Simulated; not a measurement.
# ScPt3, HSE06 with spin-orbit coupling: a self-consistent calculation at fixed positions

Program: an electronic-structure code (development build), plane waves with its own PAW datasets. The cell is a known structure type with other elements put in, then strained and with its atoms displaced. It was generated, and needn't be a real material.

## Input

Lengths are in Å, energies in eV and positions fractional. Keys for the starting density, mixing and convergence are left out.

```yaml
crystal:
  lattice:
    - [3.952916, -0.012035, -0.037478]
    - [-0.012035, 3.765377, -0.011465]
    - [-0.037478, -0.011465, 3.843636]
  atoms:
    - { symbol: Sc, position: [0.970527, 0.990744, 0.059441] }
    - { symbol: Pt, position: [0.952347, 0.464, 0.533539] }
    - { symbol: Pt, position: [0.522307, 0.976613, 0.549596] }
    - { symbol: Pt, position: [0.595738, 0.46915, 0.043602] }
kpoints:
  mp_grid: { grid: [3, 3, 3], shift: [0, 0, 0] }
magnetization:
  noncollinear: true
  spin_orbit: true
scf:
  occupations: { method: fermi_dirac }
hamiltonian:
  pseudopotentials: { kind: paw_fr }
  xc: hse06
basis:
  ecutwfc: 420
```

## Result

The hybrid ran on the mesh above. Its free energy and density were then corrected to a 5×5×5 mesh, by adding the change that a PBE run showed between the two meshes.

- Free energy: -39747.9655 eV per cell, -9936.9914 eV per atom (its zero depends on the PAW datasets)
- Valence electrons: 65
- k-points at the start of the run: 14
- Spin: spinor wavefunctions, with every site's spin moment under 0.01 μB

Electrons near each atom are the smooth valence density's integral over a sphere (radii in Å: Sc 1.40, Pt 1.40). The spheres may overlap, only waves up to 11 Å⁻¹ are summed, and the values aren't ionic charges.

| Atom | Electrons |
|---|---|
| Sc 1 | 10.38 |
| Pt 2 | 17.67 |
| Pt 3 | 17.42 |
| Pt 4 | 17.71 |

Long-wave Fourier components of the smooth valence density, as its integral over the cell times exp(-iG·r), in electrons:

| h k l | d, Å | Re | Im |
|---|---|---|---|
| 1 0 0 | 3.952 | -3.79 | 14.8 |
| 0 0 1 | 3.843 | -5.57 | 0.41 |
| 0 1 0 | 3.765 | -4.98 | -3.08 |
| 1 0 -1 | 2.782 | -3.41 | 3.27 |
| 1 -1 0 | 2.735 | -6.68 | -4.19 |
| 1 0 1 | 2.729 | -1.55 | 1.37 |
| 1 1 0 | 2.718 | -3.72 | -7.47 |
| 0 1 -1 | 2.698 | -3.41 | -2.20 |
| 0 1 1 | 2.681 | -4.13 | 0.75 |
| 1 -1 -1 | 2.238 | 25.6 | 0.73 |
| 1 1 -1 | 2.238 | 24.2 | 9.17 |
| 1 -1 1 | 2.219 | 21.7 | -13.0 |
| 1 1 1 | 2.201 | 24.4 | -5.21 |
| 2 0 0 | 1.976 | 16.9 | -2.55 |

This state isn't known to be the ground state.
